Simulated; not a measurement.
# Cu4Ag4S4, r2SCAN: a self-consistent calculation at fixed positions

Program: an electronic-structure code (development build), plane waves with its own PAW datasets. The cell matches entry 9011275 of the Crystallography Open Database, at 1.041 times its volume per atom.

## Input

Lengths are in Å, energies in eV and positions fractional. Keys for the starting density, mixing and convergence are left out.

```yaml
crystal:
  lattice:
    - [4.1139469, 0.0, 0.0]
    - [0.0, 6.70657468, 0.0]
    - [0.0, 0.0, -8.0748497]
  atoms:
    - { symbol: Cu, position: [0.0, 0.4328, 0.7514] }
    - { symbol: Cu, position: [0.5, 0.9328, 0.7514] }
    - { symbol: Cu, position: [0.0, 0.5672, 0.2514] }
    - { symbol: Cu, position: [0.5, 0.0672, 0.2514] }
    - { symbol: Ag, position: [0.0, 0.995, 0.5] }
    - { symbol: Ag, position: [0.5, 0.495, 0.5] }
    - { symbol: Ag, position: [0.0, 0.005, 0.0] }
    - { symbol: Ag, position: [0.5, 0.505, 0.0] }
    - { symbol: S, position: [0.0, 0.7859, 0.7516] }
    - { symbol: S, position: [0.5, 0.2859, 0.7516] }
    - { symbol: S, position: [0.0, 0.2141, 0.2516] }
    - { symbol: S, position: [0.5, 0.7141, 0.2516] }
kpoints:
  mp_grid: { grid: [5, 3, 3], shift: [0.5, 0.5, 0.0] }
magnetization:
  spin_polarized: true
scf:
  occupations: { method: fermi_dirac, width: 0.0674 }
hamiltonian:
  pseudopotentials: { kind: paw }
  xc: r2scan
basis:
  ecutwfc: 500
```

## Result

- Free energy: -60565.9774 eV per cell, -5047.1648 eV per atom (its zero depends on the PAW datasets)
- Energy extrapolated to zero smearing: -60565.9774 eV per cell
- Valence electrons: 176
- k-points at the start of the run: 12
- Spin: collinear, with every site's spin moment under 0.01 μB

Electrons near each atom are the smooth valence density's integral over a sphere (radii in Å: Cu 1.40, Ag 1.40, S 1.32). The spheres may overlap, only waves up to 11 Å⁻¹ are summed, and the values aren't ionic charges.

| Atom | Electrons |
|---|---|
| Cu 1 | 18.61 |
| Cu 2 | 18.61 |
| Cu 3 | 18.61 |
| Cu 4 | 18.61 |
| Ag 5 | 18.03 |
| Ag 6 | 18.03 |
| Ag 7 | 18.03 |
| Ag 8 | 18.03 |
| S 9 | 5.49 |
| S 10 | 5.49 |
| S 11 | 5.49 |
| S 12 | 5.49 |

Long-wave Fourier components of the smooth valence density, as the integral over the cell of the density times exp(-iG·r), in electrons:

| h k l | d, Å | Re | Im |
|---|---|---|---|
| 0 0 2 | 4.037 | -20.3 | 1.44 |
| 1 1 0 | 3.507 | 2.13 | 0.00 |
| 1 -1 0 | 3.507 | 2.13 | 0.00 |
| 0 2 0 | 3.353 | 83.6 | 0.00 |
| 1 1 1 | 3.216 | 13.3 | -1.77 |
| 1 1 -1 | 3.216 | -13.3 | -1.77 |
| 1 -1 1 | 3.216 | -13.3 | 1.77 |
| 1 -1 -1 | 3.216 | 13.3 | 1.77 |
| 0 2 1 | 3.097 | -49.0 | -2.81 |
| 0 2 -1 | 3.097 | 49.0 | -2.81 |
| 1 1 2 | 2.647 | 94.1 | -0.85 |
| 1 1 -2 | 2.647 | 94.1 | 0.85 |
| 1 -1 2 | 2.647 | 94.1 | -0.85 |
| 1 -1 -2 | 2.647 | 94.1 | 0.85 |

This state isn't known to be the ground state.
